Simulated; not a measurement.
# Ag5Ba2LaS6, r2SCAN: a self-consistent calculation at fixed positions

Program: an electronic-structure code (development build), plane waves with its own PAW datasets. The cell is a slab in vacuum. It was generated, and needn't be a real material.

## Input

Lengths are in Å, energies in eV and positions fractional. Keys for the starting density, mixing and convergence are left out.

```yaml
crystal:
  lattice:
    - [7.306524, 0.0, 0.0]
    - [0.795013, 11.174377, 0.0]
    - [0.0, 0.0, 20.71110116]
  atoms:
    - { symbol: Ag, position: [0.038271, 0.748407, 0.41283371] }
    - { symbol: Ag, position: [0.914008, 0.262302, 0.41480932] }
    - { symbol: Ag, position: [0.008508, 0.00297, 0.41040792] }
    - { symbol: Ba, position: [0.463611, 0.287574, 0.47875422] }
    - { symbol: Ba, position: [0.424753, 0.735547, 0.56933682] }
    - { symbol: La, position: [0.923359, 0.474352, 0.51556524] }
    - { symbol: S, position: [0.322586, 0.892118, 0.44329798] }
    - { symbol: S, position: [0.582218, 0.111959, 0.58959208] }
    - { symbol: S, position: [0.241738, 0.532935, 0.45421979] }
    - { symbol: S, position: [0.617485, 0.477028, 0.58649767] }
    - { symbol: Ag, position: [0.636028, 0.961846, 0.46920838] }
    - { symbol: Ag, position: [0.185437, 0.02216, 0.55478087] }
    - { symbol: S, position: [0.73588, 0.728542, 0.50352705] }
    - { symbol: S, position: [0.119993, 0.258723, 0.52669519] }
kpoints:
  mp_grid: { grid: [3, 2, 1], shift: [0.5, 0.0, 0.0] }
magnetization:
  spin_polarized: false
scf:
  occupations: { method: fermi_dirac, width: 0.0242 }
  lower_state_search: "off"
hamiltonian:
  pseudopotentials: { kind: paw }
  xc: r2scan
efield:
  axis: 3
  dipole_correction: true
basis:
  ecutwfc: 500
```

## Result

- Free energy: -61651.8937 eV per cell, -4403.7067 eV per atom (its zero depends on the PAW datasets)
- Energy extrapolated to zero smearing: -61651.8736 eV per cell
- Valence electrons: 162
- k-points at the start of the run: 4
- Spin: not polarised

Electrons near each atom are the smooth valence density's integral over a sphere (radii in Å: Ag 1.40, Ba 1.40, La 1.40, S 1.32). The spheres may overlap, only waves up to 11 Å⁻¹ are summed, and the values aren't ionic charges.

| Atom | Electrons |
|---|---|
| Ag 1 | 17.81 |
| Ag 2 | 17.90 |
| Ag 3 | 17.89 |
| Ba 4 | 7.38 |
| Ba 5 | 7.38 |
| La 6 | 8.20 |
| S 7 | 5.17 |
| S 8 | 4.98 |
| S 9 | 5.23 |
| S 10 | 5.24 |
| Ag 11 | 17.86 |
| Ag 12 | 17.79 |
| S 13 | 5.26 |
| S 14 | 5.31 |

Long-wave Fourier components of the smooth valence density, as its integral over the cell times exp(-iG·r), in electrons:

| h k l | d, Å | Re | Im |
|---|---|---|---|
| 0 0 1 | 20.711 | -146 | -19.2 |
| 0 1 0 | 11.174 | 36.4 | 0.17 |
| 0 0 2 | 10.356 | 105 | 32.2 |
| 0 1 1 | 9.834 | -30.3 | -7.88 |
| 0 1 -1 | 9.834 | -34.7 | 7.74 |
| 0 1 2 | 7.596 | 18.5 | 12.4 |
| 0 1 -2 | 7.596 | 26.0 | -13.0 |
| 1 0 0 | 7.288 | 30.5 | -2.30 |
| 0 0 3 | 6.904 | -52.2 | -34.9 |
| 1 0 1 | 6.875 | -20.6 | -23.3 |
| 1 0 -1 | 6.875 | -29.6 | 27.6 |
| 1 1 0 | 6.313 | 12.3 | -12.9 |
| 1 1 1 | 6.039 | 3.49 | 1.81 |
| 1 1 -1 | 6.039 | -18.1 | 21.5 |

This state isn't known to be the ground state.
